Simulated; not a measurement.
# Mo2Te2Co2, PBE: a self-consistent calculation at fixed positions

Program: an electronic-structure code (development build), plane waves with its own PAW datasets. The cell is strained, with displaced atoms. It was generated, and needn't be a real material.

## Input

Lengths are in Å, energies in eV and positions fractional. Keys for the starting density, mixing and convergence are left out.

```yaml
crystal:
  lattice:
    - [5.199144, -0.030791, -0.000142]
    - [-0.029669, 5.073405, -0.104296]
    - [-0.00024, -0.182563, 9.011178]
  atoms:
    - { symbol: Mo, position: [0.04902, 0.99047, 0.562175] }
    - { symbol: Mo, position: [0.448049, 0.486801, 0.479713] }
    - { symbol: Te, position: [0.00519, 0.024735, 0.008295] }
    - { symbol: Te, position: [0.514545, 0.487977, 0.970246] }
    - { symbol: Co, position: [0.993673, 0.467333, 0.255318] }
    - { symbol: Co, position: [0.523788, 0.969784, 0.749185] }
kpoints:
  mp_grid: { grid: [4, 4, 2], shift: [0.0, 0.0, 0.0] }
magnetization:
  spin_polarized: false
scf:
  occupations: { method: fermi_dirac }
  lower_state_search: "off"
hamiltonian:
  pseudopotentials: { kind: paw }
  xc: pbe
basis:
  ecutwfc: 420
```

## Result

- Free energy: -34107.3589 eV per cell, -5684.5598 eV per atom (its zero depends on the PAW datasets)
- Energy extrapolated to zero smearing: -34107.0617 eV per cell
- Valence electrons: 94
- k-points at the start of the run: 20
- Spin: not polarised

Electrons near each atom are the smooth valence density's integral over a sphere (radii in Å: Mo 1.40, Te 1.40, Co 1.39). The spheres may overlap, only waves up to 11 Å⁻¹ are summed, and the values aren't ionic charges.

| Atom | Electrons |
|---|---|
| Mo 1 | 11.94 |
| Mo 2 | 11.93 |
| Te 3 | 13.80 |
| Te 4 | 13.80 |
| Co 5 | 15.77 |
| Co 6 | 15.84 |

Long-wave Fourier components of the smooth valence density, as its integral over the cell times exp(-iG·r), in electrons:

| h k l | d, Å | Re | Im |
|---|---|---|---|
| 0 0 1 | 9.005 | 4.07 | 5.29 |
| 1 0 0 | 5.199 | 0.25 | -3.46 |
| 0 1 0 | 5.070 | -0.04 | -3.43 |
| 1 0 -1 | 4.503 | 1.47 | 34.0 |
| 0 0 2 | 4.503 | 11.7 | -0.70 |
| 1 0 1 | 4.502 | -0.62 | -20.0 |
| 0 1 -1 | 4.497 | 7.18 | -33.4 |
| 0 1 1 | 4.343 | -4.82 | 28.2 |
| 1 -1 0 | 3.651 | 12.1 | 5.31 |
| 1 1 0 | 3.609 | 11.3 | -4.69 |
| 0 1 -2 | 3.437 | -2.65 | 11.8 |
| 1 -1 1 | 3.418 | 4.93 | 4.15 |
| 1 0 -2 | 3.404 | 0.11 | 4.77 |
| 1 0 2 | 3.403 | -2.97 | -17.9 |

This state isn't known to be the ground state.
